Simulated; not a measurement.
# HfGe6Fe6, a composed functional: a self-consistent calculation at fixed positions

Program: an electronic-structure code (development build), plane waves with its own PAW datasets. The cell is strained, with displaced atoms. It was generated, and needn't be a real material.

## Input

Lengths are in Å, energies in eV and positions fractional. Keys for the starting density, mixing and convergence are left out.

```yaml
crystal:
  lattice:
    - [4.999846, -0.067566, -0.04071]
    - [-2.558437, 4.408957, -0.09316]
    - [-0.064932, -0.209067, 7.891397]
  atoms:
    - { symbol: Hf, position: [0.010744, 0.009311, 0.009003] }
    - { symbol: Ge, position: [0.325023, 0.66631, 0.495708] }
    - { symbol: Ge, position: [0.66287, 0.327077, 0.501297] }
    - { symbol: Ge, position: [0.336662, 0.678492, 0.003537] }
    - { symbol: Ge, position: [0.677336, 0.330952, 0.994209] }
    - { symbol: Ge, position: [0.010344, 0.001802, 0.345648] }
    - { symbol: Ge, position: [0.983054, 0.994519, 0.662535] }
    - { symbol: Fe, position: [0.499222, 0.999091, 0.239287] }
    - { symbol: Fe, position: [0.491935, 0.495269, 0.248587] }
    - { symbol: Fe, position: [0.012982, 0.516911, 0.2489] }
    - { symbol: Fe, position: [0.007189, 0.504386, 0.752514] }
    - { symbol: Fe, position: [0.5068, 0.503186, 0.75024] }
    - { symbol: Fe, position: [0.50185, 0.006363, 0.745649] }
kpoints:
  mp_grid: { grid: [4, 4, 3], shift: [0.5, 0.0, 0.0] }
magnetization:
  spin_polarized: false
scf:
  occupations: { method: fermi_dirac }
  lower_state_search: "off"
hamiltonian:
  pseudopotentials: { kind: paw }
  xc: { exchange: { rpw86: 0.74, b88: 0.26 }, correlation: pbe }
basis:
  ecutwfc: 420
```

## Result

- Free energy: -68715.1318 eV per cell, -5285.7794 eV per atom (its zero depends on the PAW datasets)
- Energy extrapolated to zero smearing: -68714.7949 eV per cell
- Valence electrons: 206
- k-points at the start of the run: 24
- Spin: not polarised

Electrons near each atom are the smooth valence density's integral over a sphere (radii in Å: Hf 1.40, Ge 1.40, Fe 1.40). The spheres may overlap, only waves up to 11 Å⁻¹ are summed, and the values aren't ionic charges.

| Atom | Electrons |
|---|---|
| Hf 1 | 23.98 |
| Ge 2 | 13.34 |
| Ge 3 | 13.30 |
| Ge 4 | 13.53 |
| Ge 5 | 13.48 |
| Ge 6 | 13.22 |
| Ge 7 | 13.22 |
| Fe 8 | 16.26 |
| Fe 9 | 16.19 |
| Fe 10 | 16.27 |
| Fe 11 | 16.25 |
| Fe 12 | 16.18 |
| Fe 13 | 16.24 |

Long-wave Fourier components of the smooth valence density, as its integral over the cell times exp(-iG·r), in electrons:

| h k l | d, Å | Re | Im |
|---|---|---|---|
| 0 0 1 | 7.882 | 11.1 | -1.04 |
| 1 -1 0 | 4.391 | -8.06 | -0.50 |
| 0 1 0 | 4.369 | -4.73 | 0.34 |
| 1 0 0 | 4.288 | -5.44 | -2.61 |
| 0 0 2 | 3.941 | -23.2 | -3.55 |
| 0 1 -1 | 3.910 | 7.25 | 0.13 |
| 1 -1 1 | 3.854 | 6.79 | -0.70 |
| 1 0 -1 | 3.833 | 12.3 | 0.10 |
| 1 -1 -1 | 3.818 | 6.57 | 0.97 |
| 0 1 1 | 3.739 | 9.81 | -1.58 |
| 1 0 1 | 3.704 | 3.23 | -1.52 |
| 0 1 -2 | 3.006 | 13.5 | 2.07 |
| 1 0 -2 | 2.963 | 12.5 | -0.68 |
| 1 -1 2 | 2.950 | 12.6 | 0.00 |

This state isn't known to be the ground state.
